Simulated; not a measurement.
# I6Y2, r2SCAN: a self-consistent calculation at fixed positions

Program: an electronic-structure code (development build), plane waves with its own PAW datasets. The cell is a slab in vacuum. It was generated, and needn't be a real material.

## Input

Lengths are in Å, energies in eV and positions fractional. Keys for the starting density, mixing and convergence are left out.

```yaml
crystal:
  lattice:
    - [7.633035, 0.0, 0.0]
    - [0.000387, 8.31325, 0.0]
    - [0.0, 0.0, 21.84478296]
  atoms:
    - { symbol: I, position: [0.377044, 0.423446, 0.4759382] }
    - { symbol: I, position: [0.860035, 0.5634, 0.56324985] }
    - { symbol: I, position: [0.868513, 0.285776, 0.40080205] }
    - { symbol: I, position: [0.03032, 0.053647, 0.57669659] }
    - { symbol: I, position: [0.557108, 0.927314, 0.48077122] }
    - { symbol: I, position: [0.049535, 0.758593, 0.38910893] }
    - { symbol: "Y", position: [0.712671, 0.608326, 0.4440089] }
    - { symbol: "Y", position: [0.697865, 0.89548, 0.61089108] }
kpoints:
  mp_grid: { grid: [3, 2, 1], shift: [0.5, 0.0, 0.0] }
magnetization:
  spin_polarized: false
scf:
  occupations: { method: gaussian, width: 0.0439 }
  lower_state_search: "off"
hamiltonian:
  pseudopotentials: { kind: paw }
  xc: r2scan
efield:
  axis: 3
  dipole_correction: true
basis:
  ecutwfc: 500
```

## Result

- Free energy: -52894.5021 eV per cell, -6611.8128 eV per atom (its zero depends on the PAW datasets)
- Energy extrapolated to zero smearing: -52894.4933 eV per cell
- Valence electrons: 124
- k-points at the start of the run: 4
- Spin: not polarised

Electrons near each atom are the smooth valence density's integral over a sphere (radii in Å: I 1.40, Y 1.40). The spheres may overlap, only waves up to 11 Å⁻¹ are summed, and the values aren't ionic charges.

| Atom | Electrons |
|---|---|
| I 1 | 15.09 |
| I 2 | 15.11 |
| I 3 | 15.06 |
| I 4 | 15.05 |
| I 5 | 15.08 |
| I 6 | 15.06 |
| Y 7 | 8.69 |
| Y 8 | 8.65 |

Long-wave Fourier components of the smooth valence density, as its integral over the cell times exp(-iG·r), in electrons:

| h k l | d, Å | Re | Im |
|---|---|---|---|
| 0 0 1 | 21.845 | -109 | -7.95 |
| 0 0 2 | 10.922 | 69.8 | 12.0 |
| 0 1 0 | 8.313 | -2.32 | 12.4 |
| 0 1 1 | 7.770 | 2.85 | 0.23 |
| 0 1 -1 | 7.770 | 4.24 | -20.2 |
| 1 0 0 | 7.633 | 20.2 | 27.8 |
| 0 0 3 | 7.282 | -24.0 | -10.7 |
| 1 0 1 | 7.206 | -16.0 | -25.8 |
| 1 0 -1 | 7.206 | -10.0 | -21.0 |
| 0 1 2 | 6.615 | -4.82 | -11.8 |
| 0 1 -2 | 6.615 | -7.72 | 20.4 |
| 1 0 2 | 6.257 | -0.82 | 11.9 |
| 1 0 -2 | 6.257 | -9.58 | 12.6 |
| 1 1 0 | 5.623 | -6.75 | -2.60 |

This state isn't known to be the ground state.
